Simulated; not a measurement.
# Pr2Te6Yb2, PBE: a self-consistent calculation at fixed positions

Program: an electronic-structure code (development build), plane waves with its own PAW datasets. The cell is a known structure type with other elements put in, then strained and with its atoms displaced. It was generated, and needn't be a real material.

## Input

Lengths are in Å, energies in eV and positions fractional. Keys for the starting density, mixing and convergence are left out.

```yaml
crystal:
  lattice:
    - [4.417416, -0.0617, -0.16663]
    - [2.308998, -7.131605, 0.049209]
    - [0.409519, 0.200374, -10.196683]
  atoms:
    - { symbol: Pr, position: [0.743556, 0.527279, 0.734618] }
    - { symbol: Pr, position: [0.30024, 0.517918, 0.252972] }
    - { symbol: Te, position: [0.323719, 0.27773, 0.919192] }
    - { symbol: Te, position: [0.641301, 0.693775, 0.422276] }
    - { symbol: Te, position: [0.689261, 0.740243, 0.050961] }
    - { symbol: Te, position: [0.259248, 0.279579, 0.524551] }
    - { symbol: Yb, position: [0.926986, 0.999795, 0.002614] }
    - { symbol: Yb, position: [0.040449, 0.982235, 0.48577] }
    - { symbol: Te, position: [0.033923, 0.865437, 0.748217] }
    - { symbol: Te, position: [0.91293, 0.215004, 0.255502] }
kpoints:
  mp_grid: { grid: [4, 3, 2], shift: [0.5, 0.0, 0.0] }
magnetization:
  spin_polarized: false
scf:
  occupations: { method: methfessel_paxton, width: 0.2717 }
  lower_state_search: "off"
hamiltonian:
  pseudopotentials: { kind: paw }
  xc: pbe
basis:
  ecutwfc: 420
```

## Result

- Free energy: -83347.5939 eV per cell, -8334.7594 eV per atom (its zero depends on the PAW datasets)
- Energy extrapolated to zero smearing: -83347.6072 eV per cell
- Valence electrons: 170
- k-points at the start of the run: 12
- Spin: not polarised

Electrons near each atom are the smooth valence density's integral over a sphere (radii in Å: Pr 1.40, Te 1.40, Yb 1.40). The spheres may overlap, only waves up to 11 Å⁻¹ are summed, and the values aren't ionic charges.

| Atom | Electrons |
|---|---|
| Pr 1 | 10.30 |
| Pr 2 | 10.41 |
| Te 3 | 14.12 |
| Te 4 | 14.27 |
| Te 5 | 14.27 |
| Te 6 | 14.21 |
| Yb 7 | 22.27 |
| Yb 8 | 22.18 |
| Te 9 | 14.29 |
| Te 10 | 14.25 |

Long-wave Fourier components of the smooth valence density, as its integral over the cell times exp(-iG·r), in electrons:

| h k l | d, Å | Re | Im |
|---|---|---|---|
| 0 0 1 | 10.168 | -2.66 | -4.65 |
| 0 1 0 | 7.094 | 24.2 | 1.79 |
| 0 1 -1 | 5.930 | 10.0 | -4.04 |
| 0 1 1 | 5.712 | -0.08 | 5.94 |
| 0 0 2 | 5.084 | 33.3 | 12.3 |
| 1 1 0 | 4.244 | 18.4 | -1.80 |
| 0 1 -2 | 4.213 | 32.1 | 1.15 |
| 1 0 0 | 4.172 | 36.8 | 5.47 |
| 0 1 2 | 4.056 | 41.6 | 0.94 |
| 1 1 1 | 4.009 | -14.7 | 14.3 |
| 1 0 1 | 3.982 | 4.63 | 20.9 |
| 1 1 -1 | 3.831 | 7.03 | 23.8 |
| 1 0 -1 | 3.748 | -10.9 | 12.9 |
| 0 2 0 | 3.547 | -1.41 | 5.62 |

This state isn't known to be the ground state.
